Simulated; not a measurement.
# Ni2H2Yb, r2SCAN +U: a self-consistent calculation at fixed positions

Program: an electronic-structure code (development build), plane waves with its own PAW datasets. The cell is a known structure type with other elements put in, at an estimated volume. It was generated, and needn't be a real material.

## Input

Lengths are in Å, energies in eV and positions fractional. Keys for the starting density, mixing and convergence are left out.

```yaml
crystal:
  lattice:
    - [3.68546907, 0.0, 0.0]
    - [-1.84273453, 3.19171166, 0.0]
    - [0.0, 0.0, 3.76260647]
  atoms:
    - { symbol: Ni, position: [0.3333, 0.6667, 0.5], spin: 2.0 }
    - { symbol: Ni, position: [0.6666, 0.3333, 0.5], spin: 2.0 }
    - { symbol: H, position: [0.6667, 0.3333, 0.0] }
    - { symbol: H, position: [0.3334, 0.6667, 0.0] }
    - { symbol: Yb, position: [0.0, 0.0, 0.0], spin: 1.0 }
kpoints:
  mp_grid: { grid: [6, 6, 5], shift: [0.0, 0.0, 0.5] }
magnetization:
  spin_polarized: true
scf:
  occupations: { method: fermi_dirac }
hamiltonian:
  pseudopotentials: { kind: paw }
  xc: r2scan
  hubbard:
    projectors: all-electron-ortho-atomic
    sites:
      - { species: Ni, l: d, u_eff: 3.95 }
      - { species: Yb, l: f, u_eff: 2.8 }
basis:
  ecutwfc: 500
```

## Result

- Free energy: -25524.5829 eV per cell, -5104.9166 eV per atom (its zero depends on the PAW datasets)
- Energy extrapolated to zero smearing: -25524.5361 eV per cell
- Valence electrons: 62
- k-points at the start of the run: 92 (the crystal's symmetry wasn't imposed)
- Spin: collinear
- Total spin moment of the cell: about 2.4 μB

Electrons near each atom are the smooth valence density's integral over a sphere (radii in Å: Ni 1.38, H 0.66, Yb 1.40). The spheres may overlap, only waves up to 11 Å⁻¹ are summed, and the values aren't ionic charges. The spin moments are the program's own, from other spheres that don't overlap.

| Atom | Electrons | Spin moment, μB |
|---|---|---|
| Ni 1 | 18.41 | 0.86 |
| Ni 2 | 18.41 | 0.86 |
| H 3 | 0.75 | 0.02 |
| H 4 | 0.75 | 0.02 |
| Yb 5 | 22.28 | 0.52 |

Long-wave Fourier components of the smooth valence density, as its integral over the cell times exp(-iG·r), in electrons:

| h k l | d, Å | Re | Im |
|---|---|---|---|
| 0 0 1 | 3.763 | -9.92 | 0.00 |
| 0 1 0 | 3.192 | 2.32 | 0.00 |
| 1 0 0 | 3.192 | 2.31 | 0.00 |
| 1 -1 0 | 3.192 | 2.31 | 0.00 |
| 0 1 1 | 2.434 | 25.7 | 0.00 |
| 0 1 -1 | 2.434 | 25.7 | 0.00 |
| 1 0 1 | 2.434 | 25.7 | 0.00 |
| 1 0 -1 | 2.434 | 25.7 | 0.00 |
| 1 -1 1 | 2.434 | 25.7 | 0.00 |
| 1 -1 -1 | 2.434 | 25.7 | 0.00 |
| 0 0 2 | 1.881 | 32.1 | 0.00 |
| 1 1 0 | 1.843 | 31.1 | 0.01 |
| 1 -2 0 | 1.843 | 31.1 | 0.01 |
| 2 -1 0 | 1.843 | 31.1 | 0.01 |

A later search on this cell and these settings reached a lower state, so the state above isn't the ground state.
